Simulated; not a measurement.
# Cu4Zr8Sb12, r2SCAN: a self-consistent calculation at fixed positions

Program: an electronic-structure code (development build), plane waves with its own PAW datasets. The cell is disordered. It was generated, and needn't be a real material.

## Input

Lengths are in Å, energies in eV and positions fractional. Keys for the starting density, mixing and convergence are left out.

```yaml
crystal:
  lattice:
    - [8.069111, -0.588151, 0.761201]
    - [0.350695, 7.21479, -0.43573]
    - [0.184177, 1.128552, 9.956415]
  atoms:
    - { symbol: Cu, position: [0.726473, 0.951937, 0.708345], spin: 1.0 }
    - { symbol: Cu, position: [0.383472, 0.66163, 0.977082], spin: 1.0 }
    - { symbol: Cu, position: [0.790458, 0.523339, 0.21854], spin: 1.0 }
    - { symbol: Cu, position: [0.043286, 0.771594, 0.161351], spin: 1.0 }
    - { symbol: Zr, position: [0.743123, 0.723708, 0.950867] }
    - { symbol: Zr, position: [0.491044, 0.241001, 0.711554] }
    - { symbol: Zr, position: [0.352231, 0.216285, 0.41249] }
    - { symbol: Zr, position: [0.591908, 0.853893, 0.229609] }
    - { symbol: Zr, position: [0.996492, 0.515778, 0.436663] }
    - { symbol: Zr, position: [0.637637, 0.623023, 0.572111] }
    - { symbol: Zr, position: [0.319257, 0.872506, 0.627454] }
    - { symbol: Zr, position: [0.03366, 0.162008, 0.632514] }
    - { symbol: Sb, position: [0.686068, 0.07266, 0.453214] }
    - { symbol: Sb, position: [0.231668, 0.451924, 0.190284] }
    - { symbol: Sb, position: [0.491438, 0.021824, 0.971307] }
    - { symbol: Sb, position: [0.914928, 0.117241, 0.133957] }
    - { symbol: Sb, position: [0.914335, 0.518667, 0.733875] }
    - { symbol: Sb, position: [0.1044, 0.807754, 0.888677] }
    - { symbol: Sb, position: [0.352305, 0.622321, 0.404766] }
    - { symbol: Sb, position: [0.005001, 0.459685, 0.001451] }
    - { symbol: Sb, position: [0.176598, 0.172183, 0.898255] }
    - { symbol: Sb, position: [0.243424, 0.512422, 0.770027] }
    - { symbol: Sb, position: [0.583184, 0.255192, 0.160417] }
    - { symbol: Sb, position: [0.095838, 0.917566, 0.39937] }
kpoints:
  mp_grid: { grid: [3, 3, 2], shift: [0.0, 0.5, 0.5] }
magnetization:
  spin_polarized: true
scf:
  occupations: { method: fermi_dirac }
hamiltonian:
  pseudopotentials: { kind: paw }
  xc: r2scan
basis:
  ecutwfc: 500
```

## Result

- Free energy: -138067.5207 eV per cell, -5752.8134 eV per atom (its zero depends on the PAW datasets)
- Energy extrapolated to zero smearing: -138067.2398 eV per cell
- Valence electrons: 352
- k-points at the start of the run: 9
- Spin: collinear

Electrons near each atom are the smooth valence density's integral over a sphere (radii in Å: Cu 1.40, Zr 1.40, Sb 1.40). The spheres may overlap, only waves up to 11 Å⁻¹ are summed, and the values aren't ionic charges. The spin moments are the program's own, from other spheres that don't overlap.

| Atom | Electrons | Spin moment, μB |
|---|---|---|
| Cu 1 | 18.42 | 0.00 |
| Cu 2 | 18.45 | 0.00 |
| Cu 3 | 18.47 | 0.01 |
| Cu 4 | 18.43 | 0.00 |
| Zr 5 | 9.90 | 0.07 |
| Zr 6 | 9.95 | 0.01 |
| Zr 7 | 9.98 | -0.15 |
| Zr 8 | 9.91 | 0.09 |
| Zr 9 | 9.93 | 0.35 |
| Zr 10 | 9.86 | 0.45 |
| Zr 11 | 10.01 | -0.24 |
| Zr 12 | 9.92 | 0.21 |
| Sb 13 | 13.11 | 0.00 |
| Sb 14 | 13.25 | 0.00 |
| Sb 15 | 13.23 | 0.00 |
| Sb 16 | 13.13 | -0.01 |
| Sb 17 | 13.33 | -0.02 |
| Sb 18 | 13.42 | 0.00 |
| Sb 19 | 13.37 | 0.00 |
| Sb 20 | 13.43 | 0.00 |
| Sb 21 | 13.39 | 0.00 |
| Sb 22 | 13.43 | 0.01 |
| Sb 23 | 13.23 | 0.00 |
| Sb 24 | 13.19 | 0.00 |

Long-wave Fourier components of the smooth valence density, as its integral over the cell times exp(-iG·r), in electrons:

| h k l | d, Å | Re | Im |
|---|---|---|---|
| 0 0 1 | 9.952 | 27.3 | -7.29 |
| 1 0 0 | 8.078 | 17.6 | -12.1 |
| 0 1 0 | 7.222 | -9.92 | 27.7 |
| 1 0 1 | 6.621 | 24.4 | -15.6 |
| 0 1 1 | 6.009 | -12.9 | 27.6 |
| 1 0 -1 | 5.973 | 1.65 | -4.46 |
| 0 1 -1 | 5.693 | -15.0 | -4.46 |
| 1 -1 0 | 5.481 | -24.2 | 9.33 |
| 1 1 0 | 5.292 | -14.6 | 27.4 |
| 0 0 2 | 4.976 | -8.17 | -11.1 |
| 1 1 1 | 4.902 | -1.32 | -20.2 |
| 1 -1 1 | 4.859 | -31.0 | 3.80 |
| 1 -1 -1 | 4.745 | 12.2 | -4.97 |
| 1 1 -1 | 4.472 | -13.1 | 21.1 |

This state isn't known to be the ground state.
